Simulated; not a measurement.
# La3B3Al6Ru6, PBE: a self-consistent calculation at fixed positions

Program: an electronic-structure code (development build), plane waves with its own PAW datasets. The cell is a slab in vacuum. It was generated, and needn't be a real material.

## Input

Lengths are in Å, energies in eV and positions fractional. Keys for the starting density, mixing and convergence are left out.

```yaml
crystal:
  lattice:
    - [4.196635, 0.0, 0.0]
    - [0.120209, 5.631303, 0.0]
    - [0.0, 0.0, 22.364684]
  atoms:
    - { symbol: La, position: [0.997304, 0.47868, 0.150167] }
    - { symbol: La, position: [0.003406, 0.487264, 0.323137] }
    - { symbol: La, position: [0.004907, 0.484493, 0.512825] }
    - { symbol: B, position: [0.063203, 0.014668, 0.144136] }
    - { symbol: B, position: [0.959639, 0.005235, 0.327884] }
    - { symbol: B, position: [0.971395, 0.987552, 0.504218] }
    - { symbol: Al, position: [0.586221, 0.233902, 0.036617] }
    - { symbol: Al, position: [0.487264, 0.280207, 0.236822] }
    - { symbol: Al, position: [0.555775, 0.272213, 0.415013] }
    - { symbol: Al, position: [0.51898, 0.740622, 0.040615] }
    - { symbol: Al, position: [0.529587, 0.726163, 0.227469] }
    - { symbol: Al, position: [0.564248, 0.740474, 0.420857] }
    - { symbol: Ru, position: [0.493128, 0.999008, 0.142073] }
    - { symbol: Ru, position: [0.544983, 0.964638, 0.337502] }
    - { symbol: Ru, position: [0.539173, 0.990942, 0.526087] }
    - { symbol: Ru, position: [0.999656, 0.953531, 0.055035] }
    - { symbol: Ru, position: [0.976817, 0.004147, 0.250302] }
    - { symbol: Ru, position: [0.945516, 0.966381, 0.420556] }
kpoints:
  mp_grid: { grid: [4, 3, 1], shift: [0.0, 0.0, 0.0] }
magnetization:
  spin_polarized: false
scf:
  occupations: { method: fermi_dirac }
  lower_state_search: "off"
hamiltonian:
  pseudopotentials: { kind: paw }
  xc: pbe
basis:
  ecutwfc: 420
```

## Result

- Free energy: -57713.0151 eV per cell, -3206.2786 eV per atom (its zero depends on the PAW datasets)
- Energy extrapolated to zero smearing: -57712.8209 eV per cell
- Valence electrons: 156
- k-points at the start of the run: 7
- Spin: not polarised

Electrons near each atom are the smooth valence density's integral over a sphere (radii in Å: La 1.40, B 1.15, Al 1.40, Ru 1.40). The spheres may overlap, only waves up to 11 Å⁻¹ are summed, and the values aren't ionic charges.

| Atom | Electrons |
|---|---|
| La 1 | 8.28 |
| La 2 | 8.32 |
| La 3 | 8.18 |
| B 4 | 3.38 |
| B 5 | 4.23 |
| B 6 | 3.36 |
| Al 7 | 2.05 |
| Al 8 | 2.37 |
| Al 9 | 2.41 |
| Al 10 | 2.22 |
| Al 11 | 2.43 |
| Al 12 | 3.12 |
| Ru 13 | 15.55 |
| Ru 14 | 15.83 |
| Ru 15 | 15.17 |
| Ru 16 | 15.39 |
| Ru 17 | 15.67 |
| Ru 18 | 15.94 |

Long-wave Fourier components of the smooth valence density, as its integral over the cell times exp(-iG·r), in electrons:

| h k l | d, Å | Re | Im |
|---|---|---|---|
| 0 0 1 | 22.365 | -23.5 | -84.5 |
| 0 0 2 | 11.182 | 12.6 | -5.81 |
| 0 0 3 | 7.455 | -14.2 | -16.3 |
| 0 1 0 | 5.631 | 64.0 | 7.91 |
| 0 0 4 | 5.591 | 3.10 | -19.7 |
| 0 1 1 | 5.461 | -3.21 | -35.4 |
| 0 1 -1 | 5.461 | -9.71 | 33.6 |
| 0 1 2 | 5.029 | 5.36 | 3.23 |
| 0 1 -2 | 5.029 | 10.6 | 5.92 |
| 0 1 3 | 4.493 | 5.85 | -8.04 |
| 0 1 -3 | 4.493 | -6.46 | 16.5 |
| 0 0 5 | 4.473 | -18.8 | 11.3 |
| 1 0 0 | 4.196 | 17.4 | 13.9 |
| 1 0 1 | 4.124 | 10.5 | -22.6 |

This state isn't known to be the ground state.
